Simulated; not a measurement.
# Te4Sc4, PBE: a self-consistent calculation at fixed positions

Program: an electronic-structure code (development build), plane waves with its own PAW datasets. The cell is strained, with displaced atoms. It was generated, and needn't be a real material.

## Input

Lengths are in Å, energies in eV and positions fractional. Keys for the starting density, mixing and convergence are left out.

```yaml
crystal:
  lattice:
    - [4.138886, 0.00722, -0.011403]
    - [-2.063191, 3.66009, -6.9e-05]
    - [-0.037858, -0.022124, 13.899276]
  atoms:
    - { symbol: Te, position: [0.272685, 0.61686, 0.246361] }
    - { symbol: Te, position: [0.669625, 0.372657, 0.75848] }
    - { symbol: Te, position: [0.90988, 0.008362, 0.022339] }
    - { symbol: Te, position: [0.956821, 0.017649, 0.485615] }
    - { symbol: Sc, position: [0.373123, 0.727983, 0.62582] }
    - { symbol: Sc, position: [0.715554, 0.342674, 0.114768] }
    - { symbol: Sc, position: [0.269083, 0.656816, 0.886948] }
    - { symbol: Sc, position: [0.674362, 0.367785, 0.375318] }
kpoints:
  mp_grid: { grid: [5, 5, 2], shift: [0.0, 0.0, 0.5] }
magnetization:
  spin_polarized: false
scf:
  occupations: { method: fermi_dirac }
  lower_state_search: "off"
hamiltonian:
  pseudopotentials: { kind: paw }
  xc: pbe
basis:
  ecutwfc: 420
```

## Result

- Free energy: -36470.1676 eV per cell, -4558.7709 eV per atom (its zero depends on the PAW datasets)
- Energy extrapolated to zero smearing: -36470.0633 eV per cell
- Valence electrons: 108
- k-points at the start of the run: 25
- Spin: not polarised

Electrons near each atom are the smooth valence density's integral over a sphere (radii in Å: Te 1.40, Sc 1.40). The spheres may overlap, only waves up to 11 Å⁻¹ are summed, and the values aren't ionic charges.

| Atom | Electrons |
|---|---|
| Te 1 | 14.26 |
| Te 2 | 14.22 |
| Te 3 | 14.44 |
| Te 4 | 14.28 |
| Sc 5 | 9.41 |
| Sc 6 | 9.89 |
| Sc 7 | 9.46 |
| Sc 8 | 9.57 |

Long-wave Fourier components of the smooth valence density, as its integral over the cell times exp(-iG·r), in electrons:

| h k l | d, Å | Re | Im |
|---|---|---|---|
| 0 0 1 | 13.899 | 2.13 | -3.63 |
| 0 0 2 | 6.949 | 1.88 | -0.55 |
| 0 0 3 | 4.633 | -0.74 | -8.39 |
| 0 1 0 | 3.664 | -7.99 | -0.56 |
| 1 0 0 | 3.609 | 2.13 | 8.79 |
| 1 -1 0 | 3.598 | -7.87 | 7.41 |
| 0 1 -1 | 3.545 | -0.54 | -1.69 |
| 0 1 1 | 3.540 | -4.39 | -0.05 |
| 1 0 -1 | 3.498 | 3.91 | 8.69 |
| 1 0 1 | 3.488 | 0.92 | -4.59 |
| 1 -1 -1 | 3.486 | -9.80 | 3.04 |
| 1 -1 1 | 3.481 | 0.54 | 1.49 |
| 0 0 4 | 3.475 | 12.2 | -2.69 |
| 0 1 -2 | 3.245 | 31.3 | 3.85 |

This state isn't known to be the ground state.
